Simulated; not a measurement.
# Ag2F8Au2, PBE: a self-consistent calculation at fixed positions

Program: an electronic-structure code (development build), plane waves with its own PAW datasets. The cell is a slab in vacuum. It was generated, and needn't be a real material.

## Input

Lengths are in Å, energies in eV and positions fractional. Keys for the starting density, mixing and convergence are left out.

```yaml
crystal:
  lattice:
    - [5.697967, 0.0, 0.0]
    - [0.079903, 5.721027, 0.0]
    - [0.0, 0.0, 18.6504972]
  atoms:
    - { symbol: Ag, position: [0.314029, 0.322101, 0.39200904] }
    - { symbol: Ag, position: [0.816118, 0.821372, 0.39212276] }
    - { symbol: F, position: [0.968282, 0.486805, 0.60564989] }
    - { symbol: F, position: [0.476721, 0.646746, 0.60799096] }
    - { symbol: F, position: [0.635882, 0.15047, 0.60693045] }
    - { symbol: F, position: [0.126508, 0.983748, 0.60575806] }
    - { symbol: F, position: [0.141952, 0.989917, 0.46758274] }
    - { symbol: F, position: [0.638937, 0.147649, 0.46953826] }
    - { symbol: F, position: [0.477545, 0.644463, 0.46869226] }
    - { symbol: F, position: [0.983847, 0.502008, 0.46838991] }
    - { symbol: Au, position: [0.799804, 0.320371, 0.5333659] }
    - { symbol: Au, position: [0.307025, 0.823218, 0.53932122] }
kpoints:
  mp_grid: { grid: [3, 3, 1], shift: [0.0, 0.0, 0.0] }
magnetization:
  spin_polarized: false
scf:
  occupations: { method: fermi_dirac }
hamiltonian:
  pseudopotentials: { kind: paw }
  xc: pbe
basis:
  ecutwfc: 420
efield:
  axis: 3
  dipole_correction: true
  amplitude: -0.261
```

## Result

- Free energy: -47933.6165 eV per cell, -3994.4680 eV per atom (its zero depends on the PAW datasets)
- Energy extrapolated to zero smearing: -47933.5369 eV per cell
- Valence electrons: 132
- k-points at the start of the run: 5
- Spin: not polarised

Electrons near each atom are the smooth valence density's integral over a sphere (radii in Å: Ag 1.40, F 0.96, Au 1.40). The spheres may overlap, only waves up to 11 Å⁻¹ are summed, and the values aren't ionic charges.

| Atom | Electrons |
|---|---|
| Ag 1 | 17.70 |
| Ag 2 | 17.70 |
| F 3 | 6.64 |
| F 4 | 6.65 |
| F 5 | 6.62 |
| F 6 | 6.68 |
| F 7 | 6.73 |
| F 8 | 6.79 |
| F 9 | 6.71 |
| F 10 | 6.70 |
| Au 11 | 18.54 |
| Au 12 | 18.53 |

Long-wave Fourier components of the smooth valence density, as the integral over the cell of the density times exp(-iG·r), in electrons:

| h k l | d, Å | Re | Im |
|---|---|---|---|
| 0 0 1 | 18.651 | -115 | -2.89 |
| 0 0 2 | 9.325 | 71.2 | 3.19 |
| 0 0 3 | 6.217 | -21.1 | -0.38 |
| 0 1 0 | 5.721 | -0.10 | 0.37 |
| 1 0 0 | 5.697 | -0.32 | 0.43 |
| 0 1 1 | 5.470 | -0.31 | 0.05 |
| 0 1 -1 | 5.470 | 0.49 | -0.46 |
| 1 0 1 | 5.449 | 0.17 | -0.91 |
| 1 0 -1 | 5.449 | 0.38 | 0.03 |
| 0 1 2 | 4.877 | 0.54 | -0.72 |
| 0 1 -2 | 4.877 | -0.77 | 0.27 |
| 1 0 2 | 4.862 | -0.12 | 1.25 |
| 1 0 -2 | 4.862 | -0.25 | -0.22 |
| 0 0 4 | 4.663 | -15.2 | -3.76 |

This state isn't known to be the ground state.
